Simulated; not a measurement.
# WFeBa2O6, PBEsol: a self-consistent calculation at fixed positions

Program: an electronic-structure code (development build), plane waves with its own PAW datasets. The cell is disordered. It was generated, and needn't be a real material.

## Input

Lengths are in Å, energies in eV and positions fractional. Keys for the starting density, mixing and convergence are left out.

```yaml
crystal:
  lattice:
    - [6.144234, 0.897261, -0.549636]
    - [0.028157, 4.692716, -2.117578]
    - [0.878339, 4.048617, 3.332861]
  atoms:
    - { symbol: W, position: [0.929164, 0.947277, 0.644398] }
    - { symbol: Fe, position: [0.281005, 0.689916, 0.067477] }
    - { symbol: Ba, position: [0.040786, 0.276999, 0.976163] }
    - { symbol: Ba, position: [0.663824, 0.566728, 0.411045] }
    - { symbol: O, position: [0.605585, 0.382453, 0.980284] }
    - { symbol: O, position: [0.374649, 0.001117, 0.227457] }
    - { symbol: O, position: [0.207726, 0.659702, 0.484041] }
    - { symbol: O, position: [0.426739, 0.266345, 0.304725] }
    - { symbol: O, position: [0.683256, 0.095818, 0.336674] }
    - { symbol: O, position: [0.599724, 0.748081, 0.811686] }
kpoints:
  mp_grid: { grid: [3, 4, 4], shift: [0.0, 0.5, 0.0] }
magnetization:
  spin_polarized: false
scf:
  occupations: { method: fermi_dirac }
  lower_state_search: "off"
hamiltonian:
  pseudopotentials: { kind: paw }
  xc: pbesol
basis:
  ecutwfc: 420
```

## Result

- Free energy: -29777.3707 eV per cell, -2977.7371 eV per atom (its zero depends on the PAW datasets)
- Energy extrapolated to zero smearing: -29777.1695 eV per cell
- Valence electrons: 86
- k-points at the start of the run: 24
- Spin: not polarised

Electrons near each atom are the smooth valence density's integral over a sphere (radii in Å: W 1.40, Fe 1.40, Ba 1.40, O 0.95). The spheres may overlap, only waves up to 11 Å⁻¹ are summed, and the values aren't ionic charges.

| Atom | Electrons |
|---|---|
| W 1 | 12.10 |
| Fe 2 | 15.43 |
| Ba 3 | 7.55 |
| Ba 4 | 7.51 |
| O 5 | 5.46 |
| O 6 | 5.44 |
| O 7 | 5.46 |
| O 8 | 5.45 |
| O 9 | 5.56 |
| O 10 | 5.49 |

Long-wave Fourier components of the smooth valence density, as its integral over the cell times exp(-iG·r), in electrons:

| h k l | d, Å | Re | Im |
|---|---|---|---|
| 1 0 0 | 6.061 | -7.41 | -4.79 |
| 0 0 1 | 4.721 | 5.09 | -9.47 |
| 0 1 0 | 4.612 | 0.48 | 10.5 |
| 0 1 1 | 4.315 | -15.6 | 2.67 |
| 1 0 1 | 4.051 | -15.8 | 2.58 |
| 1 1 1 | 3.971 | 7.83 | -10.4 |
| 1 1 0 | 3.838 | 18.7 | 5.13 |
| 1 -1 0 | 3.523 | -3.82 | 5.35 |
| 1 0 -1 | 3.465 | 5.49 | -24.6 |
| 1 -1 -1 | 3.187 | -2.29 | -9.78 |
| 2 0 0 | 3.030 | -6.29 | -0.78 |
| 2 1 1 | 2.800 | -19.0 | -7.18 |
| 0 1 -1 | 2.773 | -2.06 | 0.91 |
| 2 0 1 | 2.759 | 2.44 | 9.47 |

This state isn't known to be the ground state.
